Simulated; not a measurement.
# Na2Ge2Au2, PBE: a self-consistent calculation at fixed positions

Program: an electronic-structure code (development build), plane waves with its own PAW datasets. The cell is strained, with displaced atoms. It was generated, and needn't be a real material.

## Input

Lengths are in Å, energies in eV and positions fractional. Keys for the starting density, mixing and convergence are left out.

```yaml
crystal:
  lattice:
    - [-2.171478, 3.557416, 3.699956]
    - [4.346106, 0.001389, 0.000514]
    - [2.173752, 3.56089, -3.701959]
  atoms:
    - { symbol: Na, position: [0.566967, 0.690926, 0.327892] }
    - { symbol: Na, position: [0.248354, 0.74893, 0.789486] }
    - { symbol: Ge, position: [0.623812, 0.326942, 0.949056] }
    - { symbol: Ge, position: [0.949913, 0.275989, 0.357881] }
    - { symbol: Au, position: [0.253038, 0.99462, 0.146075] }
    - { symbol: Au, position: [0.768935, 0.005405, 0.823684] }
kpoints:
  mp_grid: { grid: [4, 5, 4], shift: [0.5, 0.0, 0.5] }
magnetization:
  spin_polarized: false
scf:
  occupations: { method: fermi_dirac }
  lower_state_search: "off"
hamiltonian:
  pseudopotentials: { kind: paw }
  xc: pbe
basis:
  ecutwfc: 420
```

## Result

- Free energy: -37860.7390 eV per cell, -6310.1232 eV per atom (its zero depends on the PAW datasets)
- Energy extrapolated to zero smearing: -37860.7099 eV per cell
- Valence electrons: 84
- k-points at the start of the run: 40
- Spin: not polarised

Electrons near each atom are the smooth valence density's integral over a sphere (radii in Å: Na 1.40, Ge 1.40, Au 1.40). The spheres may overlap, only waves up to 11 Å⁻¹ are summed, and the values aren't ionic charges.

| Atom | Electrons |
|---|---|
| Na 1 | 8.65 |
| Na 2 | 8.48 |
| Ge 3 | 13.71 |
| Ge 4 | 12.81 |
| Au 5 | 18.10 |
| Au 6 | 18.13 |

Long-wave Fourier components of the smooth valence density, as its integral over the cell times exp(-iG·r), in electrons:

| h k l | d, Å | Re | Im |
|---|---|---|---|
| 0 0 1 | 5.132 | 19.0 | -3.34 |
| 1 0 0 | 5.130 | -2.67 | 7.43 |
| 0 1 0 | 3.748 | 18.2 | -6.28 |
| 1 -1 -1 | 3.748 | 4.00 | -13.5 |
| 0 1 1 | 3.710 | 6.46 | -0.31 |
| 1 -1 0 | 3.708 | -9.80 | 4.24 |
| 1 0 -1 | 3.701 | 3.19 | 2.50 |
| 1 0 1 | 3.559 | -22.7 | -3.10 |
| 1 -1 -2 | 2.620 | 25.7 | -10.8 |
| 0 1 -1 | 2.620 | 13.5 | -5.94 |
| 1 1 0 | 2.620 | 17.4 | -12.3 |
| 2 -1 -1 | 2.619 | 9.01 | -7.51 |
| 0 1 2 | 2.582 | -4.33 | -20.4 |
| 1 1 1 | 2.581 | -20.4 | 18.3 |

This state isn't known to be the ground state.
